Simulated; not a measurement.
# Ag3Sm, PBE: a self-consistent calculation at fixed positions

Program: an electronic-structure code (development build), plane waves with its own PAW datasets. The cell is a known structure type with other elements put in, at an estimated volume. It was generated, and needn't be a real material.

## Input

Lengths are in Å, energies in eV and positions fractional. Keys for the starting density, mixing and convergence are left out.

```yaml
crystal:
  lattice:
    - [4.424897, 0.0, 0.0]
    - [0.0, 4.424897, 0.0]
    - [0.0, 0.0, 4.316557]
  atoms:
    - { symbol: Ag, position: [0.0, 0.5, 0.5] }
    - { symbol: Ag, position: [0.5, 0.0, 0.5] }
    - { symbol: Ag, position: [0.5, 0.5, 0.0] }
    - { symbol: Sm, position: [0.0, 0.0, 0.0] }
kpoints:
  mp_grid: { grid: [4, 4, 4], shift: [0.0, 0.0, 0.0] }
magnetization:
  spin_polarized: false
scf:
  occupations: { method: fermi_dirac }
  lower_state_search: "off"
hamiltonian:
  pseudopotentials: { kind: paw }
  xc: pbe
basis:
  ecutwfc: 420
```

## Result

- Free energy: -31011.8215 eV per cell, -7752.9554 eV per atom (its zero depends on the PAW datasets)
- Energy extrapolated to zero smearing: -31011.3935 eV per cell
- Valence electrons: 73
- k-points at the start of the run: 18
- Spin: not polarised

Electrons near each atom are the smooth valence density's integral over a sphere (radii in Å: Ag 1.40, Sm 1.40). The spheres may overlap, only waves up to 11 Å⁻¹ are summed, and the values aren't ionic charges.

| Atom | Electrons |
|---|---|
| Ag 1 | 18.06 |
| Ag 2 | 18.06 |
| Ag 3 | 18.05 |
| Sm 4 | 13.71 |

Long-wave Fourier components of the smooth valence density, as its integral over the cell times exp(-iG·r), in electrons:

| h k l | d, Å | Re | Im |
|---|---|---|---|
| 0 1 0 | 4.425 | -4.03 | 0.00 |
| 1 0 0 | 4.425 | -4.03 | 0.00 |
| 0 0 1 | 4.317 | -4.04 | 0.00 |
| 1 1 0 | 3.129 | -3.97 | 0.00 |
| 1 -1 0 | 3.129 | -3.97 | 0.00 |
| 0 1 1 | 3.090 | -3.96 | 0.00 |
| 0 1 -1 | 3.090 | -3.96 | 0.00 |
| 1 0 1 | 3.090 | -3.96 | 0.00 |
| 1 0 -1 | 3.090 | -3.96 | 0.00 |
| 1 1 1 | 2.533 | 40.0 | 0.00 |
| 1 1 -1 | 2.533 | 40.0 | 0.00 |
| 1 -1 1 | 2.533 | 40.0 | 0.00 |
| 1 -1 -1 | 2.533 | 40.0 | 0.00 |
| 0 2 0 | 2.212 | 34.5 | 0.00 |

This state isn't known to be the ground state.
